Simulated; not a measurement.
# Cl8Ho4Zn2Br, PBE: a self-consistent calculation at fixed positions

Program: an electronic-structure code (development build), plane waves with its own PAW datasets. The cell is a crystal's, with a point defect. It was generated, and needn't be a real material.

## Input

Lengths are in Å, energies in eV and positions fractional. Keys for the starting density, mixing and convergence are left out.

```yaml
crystal:
  lattice:
    - [-0.001032, 5.569769, 5.566829]
    - [5.564822, -0.000678, 5.566475]
    - [5.562854, 5.567447, 0.001289]
  atoms:
    - { symbol: Cl, position: [0.255866, 0.243695, 0.258401] }
    - { symbol: Cl, position: [0.26241, 0.748668, 0.747278] }
    - { symbol: Cl, position: [0.248832, 0.250685, 0.727651] }
    - { symbol: Cl, position: [0.756844, 0.256439, 0.73853] }
    - { symbol: Cl, position: [0.739163, 0.254553, 0.2564] }
    - { symbol: Cl, position: [0.751606, 0.740987, 0.746067] }
    - { symbol: Cl, position: [0.252719, 0.758794, 0.240113] }
    - { symbol: Cl, position: [0.753514, 0.743901, 0.255197] }
    - { symbol: Ho, position: [0.492196, 0.506421, 0.506337] }
    - { symbol: Ho, position: [0.989961, 0.504525, 0.493239] }
    - { symbol: Ho, position: [0.500482, 0.511388, 0.997139] }
    - { symbol: Ho, position: [0.506944, 0.99626, 0.490377] }
    - { symbol: Zn, position: [0.117158, 0.13446, 0.123585] }
    - { symbol: Zn, position: [0.871887, 0.869212, 0.884371] }
    - { symbol: Br, position: [0.078391, 0.896713, 0.523819] }
kpoints:
  mp_grid: { grid: [3, 3, 3], shift: [0.0, 0.0, 0.0] }
magnetization:
  spin_polarized: false
scf:
  occupations: { method: fermi_dirac }
  lower_state_search: "off"
hamiltonian:
  pseudopotentials: { kind: paw }
  xc: pbe
basis:
  ecutwfc: 420
```

## Result

- Free energy: -63342.3612 eV per cell, -4222.8241 eV per atom (its zero depends on the PAW datasets)
- Energy extrapolated to zero smearing: -63341.0012 eV per cell
- Valence electrons: 171
- k-points at the start of the run: 14
- Spin: not polarised

Electrons near each atom are the smooth valence density's integral over a sphere (radii in Å: Cl 1.28, Ho 1.40, Zn 1.40, Br 1.40). The spheres may overlap, only waves up to 11 Å⁻¹ are summed, and the values aren't ionic charges.

| Atom | Electrons |
|---|---|
| Cl 1 | 6.32 |
| Cl 2 | 6.47 |
| Cl 3 | 6.29 |
| Cl 4 | 6.30 |
| Cl 5 | 6.31 |
| Cl 6 | 6.35 |
| Cl 7 | 6.40 |
| Cl 8 | 6.34 |
| Ho 9 | 19.04 |
| Ho 10 | 19.07 |
| Ho 11 | 19.04 |
| Ho 12 | 19.07 |
| Zn 13 | 11.25 |
| Zn 14 | 11.34 |
| Br 15 | 6.52 |

Long-wave Fourier components of the smooth valence density, as its integral over the cell times exp(-iG·r), in electrons:

| h k l | d, Å | Re | Im |
|---|---|---|---|
| 1 0 0 | 6.429 | -17.2 | -1.15 |
| 0 1 0 | 6.428 | -18.4 | 6.42 |
| 1 1 1 | 6.427 | 18.0 | 1.73 |
| 0 0 1 | 6.425 | -29.0 | -0.39 |
| 1 0 1 | 5.569 | -3.38 | 1.86 |
| 1 1 0 | 5.566 | 4.68 | -2.14 |
| 0 1 1 | 5.564 | -5.17 | -3.45 |
| 2 1 1 | 3.937 | -23.2 | 4.26 |
| 1 -1 0 | 3.937 | 21.0 | -1.90 |
| 0 1 -1 | 3.936 | 16.4 | 0.16 |
| 1 2 1 | 3.936 | -22.5 | -1.55 |
| 1 1 2 | 3.935 | -15.1 | -4.46 |
| 1 0 -1 | 3.935 | 15.1 | 1.75 |
| 2 0 1 | 3.358 | -42.0 | -0.11 |

This state isn't known to be the ground state.
